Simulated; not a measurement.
# Cu2Rb2O4, r2SCAN +U: a self-consistent calculation at fixed positions

Program: an electronic-structure code (development build), plane waves with its own PAW datasets. The cell is a known structure type with other elements put in, at an estimated volume. It was generated, and needn't be a real material.

## Input

Lengths are in Å, energies in eV and positions fractional. Keys for the starting density, mixing and convergence are left out.

```yaml
crystal:
  lattice:
    - [4.533303, 0.0, 0.0]
    - [2.266651, -6.061156, 0.0]
    - [0.0, 0.0, -5.613006]
  atoms:
    - { symbol: Cu, position: [0.0059, 0.9882, 0.75] }
    - { symbol: Cu, position: [0.9941, 0.0118, 0.25] }
    - { symbol: Rb, position: [0.3005, 0.399, 0.75] }
    - { symbol: Rb, position: [0.6995, 0.601, 0.25] }
    - { symbol: O, position: [0.1049, 0.7902, 0.0] }
    - { symbol: O, position: [0.8951, 0.2098, 0.5] }
    - { symbol: O, position: [0.8951, 0.2098, 0.0] }
    - { symbol: O, position: [0.1049, 0.7902, 0.5] }
kpoints:
  mp_grid: { grid: [4, 3, 3], shift: [0.0, 0.0, 0.5] }
magnetization:
  spin_polarized: false
scf:
  occupations: { method: fermi_dirac }
  lower_state_search: "off"
hamiltonian:
  pseudopotentials: { kind: paw }
  xc: r2scan
  hubbard:
    projectors: all-electron-ortho-atomic
    sites: [{ species: Cu, l: d, u: 2.22, j: 0.67 }]
basis:
  ecutwfc: 500
```

## Result

- Free energy: -22090.0259 eV per cell, -2761.2532 eV per atom (its zero depends on the PAW datasets)
- Energy extrapolated to zero smearing: -22090.0239 eV per cell
- Valence electrons: 80
- k-points at the start of the run: 14
- Spin: not polarised

Electrons near each atom are the smooth valence density's integral over a sphere (radii in Å: Cu 1.40, Rb 1.40, O 0.95). The spheres may overlap, only waves up to 11 Å⁻¹ are summed, and the values aren't ionic charges.

| Atom | Electrons |
|---|---|
| Cu 1 | 19.39 |
| Cu 2 | 19.39 |
| Rb 3 | 7.49 |
| Rb 4 | 7.49 |
| O 5 | 5.60 |
| O 6 | 5.60 |
| O 7 | 5.60 |
| O 8 | 5.60 |

Eigenvalues of the Hubbard occupation matrices (for one spin):

- Cu 1 3d: 0.65 0.97 0.99 0.99 1.00
- Cu 2 3d: 0.65 0.97 0.99 0.99 1.00

Long-wave Fourier components of the smooth valence density, as its integral over the cell times exp(-iG·r), in electrons:

| h k l | d, Å | Re | Im |
|---|---|---|---|
| 0 1 0 | 6.061 | 29.0 | 0.00 |
| 1 0 0 | 4.246 | 45.5 | 0.00 |
| 1 1 0 | 4.246 | 45.5 | 0.00 |
| 0 1 1 | 4.118 | 4.45 | 0.00 |
| 0 1 -1 | 4.118 | -4.45 | 0.00 |
| 1 0 1 | 3.386 | 10.3 | 0.00 |
| 1 0 -1 | 3.386 | -10.3 | 0.00 |
| 1 1 1 | 3.386 | -10.3 | 0.00 |
| 1 1 -1 | 3.386 | 10.3 | 0.00 |
| 0 2 0 | 3.031 | 15.0 | 0.00 |
| 1 2 0 | 3.016 | 28.3 | 0.00 |
| 1 -1 0 | 3.016 | 28.3 | 0.00 |
| 0 0 2 | 2.807 | -18.2 | 0.00 |
| 0 2 1 | 2.667 | -10.8 | 0.00 |

This state isn't known to be the ground state.
